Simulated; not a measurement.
# F15Mo5, PBE: a self-consistent calculation at fixed positions

Program: an electronic-structure code (development build), plane waves with its own PAW datasets. The cell is a slab in vacuum. It was generated, and needn't be a real material.

## Input

Lengths are in Å, energies in eV and positions fractional. Keys for the starting density, mixing and convergence are left out.

```yaml
crystal:
  lattice:
    - [3.977212, 0.0, 0.0]
    - [0.226876, 4.034095, 0.0]
    - [0.0, 0.0, 29.489802]
  atoms:
    - { symbol: F, position: [0.017736, 0.491093, 0.028856] }
    - { symbol: F, position: [0.084356, 0.502563, 0.171503] }
    - { symbol: F, position: [0.100319, 0.41724, 0.298045] }
    - { symbol: F, position: [0.21971, 0.368309, 0.429911] }
    - { symbol: F, position: [0.291421, 0.385209, 0.574095] }
    - { symbol: F, position: [0.047933, 0.982633, 0.099382] }
    - { symbol: F, position: [0.175416, 0.902206, 0.229206] }
    - { symbol: F, position: [0.207425, 0.898602, 0.368332] }
    - { symbol: F, position: [0.243076, 0.91353, 0.50228] }
    - { symbol: F, position: [0.286877, 0.823367, 0.630889] }
    - { symbol: F, position: [0.534468, 0.976884, 0.036613] }
    - { symbol: F, position: [0.635974, 0.984841, 0.166987] }
    - { symbol: F, position: [0.651967, 0.972585, 0.302719] }
    - { symbol: F, position: [0.692356, 0.903846, 0.433931] }
    - { symbol: F, position: [0.784799, 0.839059, 0.571886] }
    - { symbol: Mo, position: [0.989061, 0.008673, 0.031643] }
    - { symbol: Mo, position: [0.084376, 0.023916, 0.16532] }
    - { symbol: Mo, position: [0.160444, 0.936936, 0.302584] }
    - { symbol: Mo, position: [0.208939, 0.918742, 0.439021] }
    - { symbol: Mo, position: [0.323069, 0.887895, 0.568264] }
kpoints:
  mp_grid: { grid: [5, 5, 1], shift: [0.5, 0.5, 0.0] }
magnetization:
  spin_polarized: false
scf:
  occupations: { method: fermi_dirac }
  lower_state_search: "off"
hamiltonian:
  pseudopotentials: { kind: paw }
  xc: pbe
basis:
  ecutwfc: 420
```

## Result

- Free energy: -36899.9181 eV per cell, -1844.9959 eV per atom (its zero depends on the PAW datasets)
- Energy extrapolated to zero smearing: -36899.5446 eV per cell
- Valence electrons: 175
- k-points at the start of the run: 13
- Spin: not polarised

Electrons near each atom are the smooth valence density's integral over a sphere (radii in Å: F 0.96, Mo 1.40). The spheres may overlap, only waves up to 11 Å⁻¹ are summed, and the values aren't ionic charges.

| Atom | Electrons |
|---|---|
| F 1 | 6.75 |
| F 2 | 6.76 |
| F 3 | 6.75 |
| F 4 | 6.79 |
| F 5 | 6.75 |
| F 6 | 6.77 |
| F 7 | 6.74 |
| F 8 | 6.76 |
| F 9 | 6.82 |
| F 10 | 6.70 |
| F 11 | 6.80 |
| F 12 | 6.82 |
| F 13 | 6.77 |
| F 14 | 6.78 |
| F 15 | 6.79 |
| Mo 16 | 13.07 |
| Mo 17 | 13.32 |
| Mo 18 | 12.95 |
| Mo 19 | 13.35 |
| Mo 20 | 13.30 |

Long-wave Fourier components of the smooth valence density, as the integral over the cell of the density times exp(-iG·r), in electrons:

| h k l | d, Å | Re | Im |
|---|---|---|---|
| 0 0 1 | 29.490 | -28.4 | -66.1 |
| 0 0 2 | 14.745 | 26.7 | -27.9 |
| 0 0 3 | 9.830 | 1.18 | 1.20 |
| 0 0 4 | 7.372 | -0.58 | -21.6 |
| 0 0 5 | 5.898 | 25.4 | -6.18 |
| 0 0 6 | 4.915 | 0.82 | 2.13 |
| 0 0 7 | 4.213 | 50.0 | -51.1 |
| 0 1 0 | 4.034 | 67.8 | 28.5 |
| 0 1 1 | 3.997 | -6.17 | -49.6 |
| 0 1 -1 | 3.997 | -9.58 | 10.8 |
| 1 0 0 | 3.971 | 31.7 | -51.9 |
| 1 0 1 | 3.935 | 4.26 | 3.15 |
| 1 0 -1 | 3.935 | 34.8 | 56.6 |
| 0 1 2 | 3.891 | 14.1 | -3.51 |

This state isn't known to be the ground state.
